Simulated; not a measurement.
# AgLi2Pb, a composed functional: a self-consistent calculation at fixed positions

Program: an electronic-structure code (development build), plane waves with its own PAW datasets. The cell is a slab in vacuum. It was generated, and needn't be a real material.

## Input

Lengths are in Å, energies in eV and positions fractional. Keys for the starting density, mixing and convergence are left out.

```yaml
crystal:
  lattice:
    - [4.604246, 0.0, 0.0]
    - [2.496007, 4.195238, 0.0]
    - [0.0, 0.0, 20.22710809]
  atoms:
    - { symbol: Ag, position: [0.925043, 0.972597, 0.53288114] }
    - { symbol: Li, position: [0.301552, 0.384504, 0.42022814] }
    - { symbol: Pb, position: [0.299635, 0.285352, 0.57977186] }
    - { symbol: Li, position: [0.598597, 0.567151, 0.49243297] }
kpoints:
  mp_grid: { grid: [5, 4, 1], shift: [0.0, 0.5, 0.0] }
magnetization:
  spin_polarized: false
scf:
  occupations: { method: fermi_dirac }
  lower_state_search: "off"
hamiltonian:
  pseudopotentials: { kind: paw }
  xc: { exchange: b88, correlation: vwn5 }
efield:
  axis: 3
  dipole_correction: true
  amplitude: -0.124
basis:
  ecutwfc: 420
```

## Result

- Free energy: -20125.4108 eV per cell, -5031.3527 eV per atom (its zero depends on the PAW datasets)
- Energy extrapolated to zero smearing: -20125.3728 eV per cell
- Valence electrons: 39
- k-points at the start of the run: 10
- Spin: not polarised

Electrons near each atom are the smooth valence density's integral over a sphere (radii in Å: Ag 1.40, Li 1.40, Pb 1.40). The spheres may overlap, only waves up to 11 Å⁻¹ are summed, and the values aren't ionic charges.

| Atom | Electrons |
|---|---|
| Ag 1 | 18.10 |
| Li 2 | 2.33 |
| Pb 3 | 12.04 |
| Li 4 | 2.59 |

Long-wave Fourier components of the smooth valence density, as the integral over the cell of the density times exp(-iG·r), in electrons:

| h k l | d, Å | Re | Im |
|---|---|---|---|
| 0 0 1 | 20.227 | -36.0 | 8.99 |
| 0 0 2 | 10.114 | 28.1 | -15.9 |
| 0 0 3 | 6.742 | -17.9 | 19.3 |
| 0 0 4 | 5.057 | 8.00 | -19.3 |
| 0 1 0 | 4.195 | 9.39 | -7.54 |
| 1 1 0 | 4.114 | 4.04 | 14.1 |
| 0 1 1 | 4.108 | -6.01 | 8.97 |
| 0 1 -1 | 4.108 | -12.9 | 3.36 |
| 0 0 5 | 4.045 | -0.53 | 16.7 |
| 1 1 1 | 4.031 | -8.27 | -14.2 |
| 1 1 -1 | 4.031 | -1.51 | -11.8 |
| 1 0 0 | 3.957 | 8.04 | -2.96 |
| 1 0 1 | 3.883 | -6.05 | 3.42 |
| 1 0 -1 | 3.883 | -10.2 | 0.05 |

This state isn't known to be the ground state.
